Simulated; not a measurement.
# Na4SP2, HSE06: a self-consistent calculation at fixed positions

Program: an electronic-structure code (development build), plane waves with its own PAW datasets. The cell is a known structure type with other elements put in, then strained and with its atoms displaced. It was generated, and needn't be a real material.

## Input

Lengths are in Å, energies in eV and positions fractional. Keys for the starting density, mixing and convergence are left out.

```yaml
crystal:
  lattice:
    - [4.961211, 0.082463, 0.058678]
    - [-2.40919, 4.155565, 0.108726]
    - [0.051775, -2.527837, 8.322921]
  atoms:
    - { symbol: Na, position: [0.156464, 0.401741, 0.61717] }
    - { symbol: Na, position: [0.775606, 0.560795, 0.377238] }
    - { symbol: S, position: [0.987295, 0.965935, 0.026705] }
    - { symbol: P, position: [0.091143, 0.136945, 0.284822] }
    - { symbol: P, position: [0.938634, 0.823883, 0.713741] }
    - { symbol: Na, position: [0.408479, 0.824557, 0.203671] }
    - { symbol: Na, position: [0.573227, 0.197196, 0.78461] }
kpoints:
  mp_grid: { grid: [3, 3, 1], shift: [0, 0, 0] }
magnetization:
  spin_polarized: false
scf:
  occupations: { method: fermi_dirac }
hamiltonian:
  pseudopotentials: { kind: paw }
  xc: hse06
basis:
  ecutwfc: 420
```

## Result

The hybrid ran on the mesh above. Its free energy and density were then corrected to a 4×5×2 mesh, by adding the change that a PBE run showed between the two meshes.

- Free energy: -8361.9504 eV per cell, -1194.5643 eV per atom (its zero depends on the PAW datasets)
- Valence electrons: 52
- k-points at the start of the run: 5
- Spin: not polarised

Electrons near each atom are the smooth valence density's integral over a sphere (radii in Å: Na 1.40, S 1.32, P 1.39). The spheres may overlap, only waves up to 11 Å⁻¹ are summed, and the values aren't ionic charges.

| Atom | Electrons |
|---|---|
| Na 1 | 8.36 |
| Na 2 | 8.33 |
| S 3 | 5.27 |
| P 4 | 4.49 |
| P 5 | 4.25 |
| Na 6 | 8.28 |
| Na 7 | 8.27 |

Long-wave Fourier components of the smooth valence density, as its integral over the cell times exp(-iG·r), in electrons:

| h k l | d, Å | Re | Im |
|---|---|---|---|
| 0 0 1 | 8.400 | -4.77 | -0.90 |
| 1 0 0 | 4.304 | 1.99 | 0.21 |
| 0 0 2 | 4.200 | -13.9 | -2.27 |
| 1 -1 0 | 4.159 | -0.79 | -3.00 |
| 0 1 -1 | 4.090 | 0.56 | 3.64 |
| 0 1 0 | 4.053 | -0.10 | -0.63 |
| 1 0 -1 | 4.030 | -4.06 | -1.69 |
| 1 -1 1 | 3.974 | -0.46 | -1.79 |
| 1 0 1 | 3.659 | -4.64 | 0.34 |
| 1 -1 -1 | 3.521 | -2.66 | 0.53 |
| 0 1 -2 | 3.389 | -6.28 | 3.31 |
| 0 1 1 | 3.328 | 25.9 | 1.00 |
| 1 -1 2 | 3.208 | 25.3 | 3.99 |
| 1 0 -2 | 3.202 | 25.0 | 3.73 |

This state isn't known to be the ground state.
